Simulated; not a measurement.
# S8Sr4Cd2B2, r2SCAN: a self-consistent calculation at fixed positions

Program: an electronic-structure code (development build), plane waves with its own PAW datasets. The cell is a known structure type with other elements put in, then strained and with its atoms displaced. It was generated, and needn't be a real material.

## Input

Lengths are in Å, energies in eV and positions fractional. Keys for the starting density, mixing and convergence are left out.

```yaml
crystal:
  lattice:
    - [8.163568, -0.028915, 0.03701]
    - [-0.024641, 6.919083, 0.022427]
    - [0.030308, 0.021552, 6.650477]
  atoms:
    - { symbol: S, position: [0.222007, 0.33684, 0.358198] }
    - { symbol: S, position: [0.274712, 0.658701, 0.866062] }
    - { symbol: S, position: [0.765732, 0.337755, 0.350451] }
    - { symbol: S, position: [0.716378, 0.6498, 0.854555] }
    - { symbol: S, position: [0.99201, 0.193922, 0.837517] }
    - { symbol: S, position: [0.511421, 0.801372, 0.333234] }
    - { symbol: Sr, position: [0.24773, 0.331917, 0.006893] }
    - { symbol: Sr, position: [0.247483, 0.688032, 0.500348] }
    - { symbol: Sr, position: [0.744705, 0.330109, 0.001646] }
    - { symbol: Sr, position: [0.752771, 0.684086, 0.496653] }
    - { symbol: S, position: [0.00213, 0.8432, 0.38951] }
    - { symbol: S, position: [0.49612, 0.141762, 0.892862] }
    - { symbol: Cd, position: [0.998287, 0.858646, 0.000702] }
    - { symbol: Cd, position: [0.499956, 0.153556, 0.490856] }
    - { symbol: B, position: [0.0082, 0.179293, 0.502165] }
    - { symbol: B, position: [0.497762, 0.826982, 0.997401] }
kpoints:
  mp_grid: { grid: [3, 3, 3], shift: [0.5, 0.5, 0.5] }
magnetization:
  spin_polarized: false
scf:
  occupations: { method: fermi_dirac }
  lower_state_search: "off"
hamiltonian:
  pseudopotentials: { kind: paw }
  xc: r2scan
basis:
  ecutwfc: 500
```

## Result

- Free energy: -38320.5583 eV per cell, -2395.0349 eV per atom (its zero depends on the PAW datasets)
- Energy extrapolated to zero smearing: -38320.4704 eV per cell
- Valence electrons: 134
- k-points at the start of the run: 14
- Spin: not polarised

Electrons near each atom are the smooth valence density's integral over a sphere (radii in Å: S 1.32, Sr 1.40, Cd 1.40, B 1.15). The spheres may overlap, only waves up to 11 Å⁻¹ are summed, and the values aren't ionic charges.

| Atom | Electrons |
|---|---|
| S 1 | 5.51 |
| S 2 | 5.49 |
| S 3 | 5.49 |
| S 4 | 5.50 |
| S 5 | 5.49 |
| S 6 | 5.51 |
| Sr 7 | 8.55 |
| Sr 8 | 8.49 |
| Sr 9 | 8.62 |
| Sr 10 | 8.59 |
| S 11 | 5.55 |
| S 12 | 5.45 |
| Cd 13 | 18.58 |
| Cd 14 | 18.57 |
| B 15 | 2.14 |
| B 16 | 2.15 |

Long-wave Fourier components of the smooth valence density, as its integral over the cell times exp(-iG·r), in electrons:

| h k l | d, Å | Re | Im |
|---|---|---|---|
| 1 0 0 | 8.163 | -0.34 | 0.55 |
| 0 1 0 | 6.919 | 7.75 | -0.08 |
| 0 0 1 | 6.650 | 0.49 | -2.08 |
| 1 -1 0 | 5.297 | 1.08 | -20.4 |
| 1 1 0 | 5.260 | 1.07 | 19.9 |
| 1 0 1 | 5.179 | 25.2 | 0.66 |
| 1 0 -1 | 5.133 | 25.0 | -0.62 |
| 0 1 1 | 4.810 | -1.08 | 4.21 |
| 0 1 -1 | 4.779 | 0.61 | 4.79 |
| 1 1 1 | 4.147 | 18.0 | 0.43 |
| 1 -1 1 | 4.145 | 14.7 | 1.82 |
| 1 -1 -1 | 4.141 | 16.6 | 1.05 |
| 1 1 -1 | 4.104 | 15.2 | -2.21 |
| 2 0 0 | 4.082 | 10.3 | -1.46 |

This state isn't known to be the ground state.
